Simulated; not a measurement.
# Cs2NaVCl6, a composed functional: a self-consistent calculation at fixed positions

Program: an electronic-structure code (development build), plane waves with its own PAW datasets. The cell matches entry 4514492 of the Crystallography Open Database, at 0.995 times its volume per atom.

## Input

Lengths are in Å, energies in eV and positions fractional. Keys for the starting density, mixing and convergence are left out.

```yaml
crystal:
  lattice:
    - [0.0, 5.166812, 5.166812]
    - [5.166812, 0.0, 5.166812]
    - [5.166812, 5.166812, 0.0]
  atoms:
    - { symbol: Cs, position: [0.25, 0.25, 0.25] }
    - { symbol: Cs, position: [0.75, 0.75, 0.75] }
    - { symbol: Na, position: [0.5, 0.5, 0.5] }
    - { symbol: V, position: [0.0, 0.0, 0.0] }
    - { symbol: Cl, position: [0.23135, 0.76865, 0.76865] }
    - { symbol: Cl, position: [0.76865, 0.23135, 0.76865] }
    - { symbol: Cl, position: [0.76865, 0.23135, 0.23135] }
    - { symbol: Cl, position: [0.23135, 0.76865, 0.23135] }
    - { symbol: Cl, position: [0.76865, 0.76865, 0.23135] }
    - { symbol: Cl, position: [0.23135, 0.23135, 0.76865] }
kpoints:
  mp_grid: { grid: [2, 2, 2], shift: [0, 0, 0] }
magnetization:
  spin_polarized: false
scf:
  occupations: { method: fermi_dirac }
hamiltonian:
  pseudopotentials: { kind: paw }
  xc:
    exchange: pbe
    correlation: pbe
    exx: { coeff: 0.121, omega: 0.168 }
basis:
  ecutwfc: 420
```

## Result

The hybrid ran on the mesh above. Its free energy and density were then corrected to a 3×3×3 mesh, by adding the change that a PBE run showed between the two meshes.

- Free energy: -22239.7258 eV per cell, -2223.9726 eV per atom (its zero depends on the PAW datasets)
- Valence electrons: 82
- k-points at the start of the run: 3
- Spin: not polarised

Electrons near each atom are the smooth valence density's integral over a sphere (radii in Å: Cs 1.40, Na 1.40, V 1.40, Cl 1.28). The spheres may overlap, only waves up to 11 Å⁻¹ are summed, and the values aren't ionic charges.

| Atom | Electrons |
|---|---|
| Cs 1 | 6.69 |
| Cs 2 | 6.69 |
| Na 3 | 8.25 |
| V 4 | 12.07 |
| Cl 5 | 6.26 |
| Cl 6 | 6.26 |
| Cl 7 | 6.26 |
| Cl 8 | 6.26 |
| Cl 9 | 6.26 |
| Cl 10 | 6.26 |

Long-wave Fourier components of the smooth valence density, as its integral over the cell times exp(-iG·r), in electrons:

| h k l | d, Å | Re | Im |
|---|---|---|---|
| 0 0 1 | 5.966 | 7.38 | 0.00 |
| 0 1 0 | 5.966 | 7.38 | 0.00 |
| 1 0 0 | 5.966 | 7.38 | 0.00 |
| 1 1 1 | 5.966 | 7.38 | 0.00 |
| 0 1 1 | 5.167 | 18.2 | 0.00 |
| 1 0 1 | 5.167 | 18.2 | 0.00 |
| 1 1 0 | 5.167 | 18.2 | 0.00 |
| 1 2 1 | 3.654 | 16.2 | 0.00 |
| 2 1 1 | 3.654 | 16.2 | 0.00 |
| 0 1 -1 | 3.654 | 16.2 | 0.00 |
| 1 0 -1 | 3.654 | 16.2 | 0.00 |
| 1 1 2 | 3.654 | 16.2 | 0.00 |
| 1 -1 0 | 3.654 | 16.2 | 0.00 |
| 1 2 2 | 3.116 | 0.84 | 0.00 |

This state isn't known to be the ground state.
